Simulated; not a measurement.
# Ti2N2Br2, a composed functional: a self-consistent calculation at fixed positions

Program: an electronic-structure code (development build), plane waves with its own PAW datasets. The cell is strained, with displaced atoms. It was generated, and needn't be a real material.

## Input

Lengths are in Å, energies in eV and positions fractional. Keys for the starting density, mixing and convergence are left out.

```yaml
crystal:
  lattice:
    - [3.85777, 0.04577, -0.031892]
    - [0.039034, 3.308703, 0.006282]
    - [-0.067666, 0.015629, 8.118663]
  atoms:
    - { symbol: Ti, position: [0.050442, 0.489208, 0.085624], spin: 1.0 }
    - { symbol: Ti, position: [0.507216, 0.959397, 0.940764], spin: 1.0 }
    - { symbol: "N", position: [0.985305, 0.000937, 0.959786] }
    - { symbol: "N", position: [0.541324, 0.457918, 0.053673] }
    - { symbol: Br, position: [0.012628, 0.01604, 0.323643] }
    - { symbol: Br, position: [0.534544, 0.542332, 0.676214] }
kpoints:
  mp_grid: { grid: [3, 3, 1], shift: [0, 0, 0] }
magnetization:
  spin_polarized: true
scf:
  occupations: { method: gaussian, width: 0.0561 }
hamiltonian:
  pseudopotentials: { kind: paw }
  xc:
    exchange: hjs_pbesol
    correlation: pbesol
    exx: { coeff: 0.16, omega: 0.249 }
basis:
  ecutwfc: 420
```

## Result

The hybrid ran on the mesh above. Its free energy and density were then corrected to a 5×5×3 mesh, by adding the change that a PBEsol run showed between the two meshes.

- Free energy: -11215.5453 eV per cell, -1869.2575 eV per atom (its zero depends on the PAW datasets)
- Valence electrons: 48
- k-points at the start of the run: 5
- Spin: collinear, with every site's spin moment under 0.01 μB

Electrons near each atom are the smooth valence density's integral over a sphere (radii in Å: Ti 1.40, N 1.02, Br 1.40). The spheres may overlap, only waves up to 11 Å⁻¹ are summed, and the values aren't ionic charges.

| Atom | Electrons |
|---|---|
| Ti 1 | 11.98 |
| Ti 2 | 12.13 |
| N 3 | 5.13 |
| N 4 | 5.19 |
| Br 5 | 6.14 |
| Br 6 | 6.08 |

Long-wave Fourier components of the smooth valence density, as the integral over the cell of the density times exp(-iG·r), in electrons:

| h k l | d, Å | Re | Im |
|---|---|---|---|
| 0 0 1 | 8.118 | 23.1 | -1.96 |
| 0 0 2 | 4.059 | 12.1 | -2.42 |
| 1 0 0 | 3.857 | -0.23 | -0.31 |
| 1 0 -1 | 3.506 | 1.40 | 10.3 |
| 1 0 1 | 3.461 | -2.85 | -11.6 |
| 0 1 0 | 3.308 | -0.01 | 1.01 |
| 0 1 1 | 3.068 | -1.75 | 3.25 |
| 0 1 -1 | 3.059 | 2.69 | -2.84 |
| 1 0 -2 | 2.819 | -0.47 | 2.82 |
| 1 0 2 | 2.773 | -2.77 | -3.11 |
| 0 0 3 | 2.706 | 11.3 | -1.20 |
| 0 1 2 | 2.569 | 0.44 | 16.2 |
| 0 1 -2 | 2.559 | 3.18 | -15.8 |
| 1 1 0 | 2.541 | -2.50 | -0.77 |

This state isn't known to be the ground state. A hybrid can settle in a wrong state on a partly filled d or f shell, so these values are doubtful.
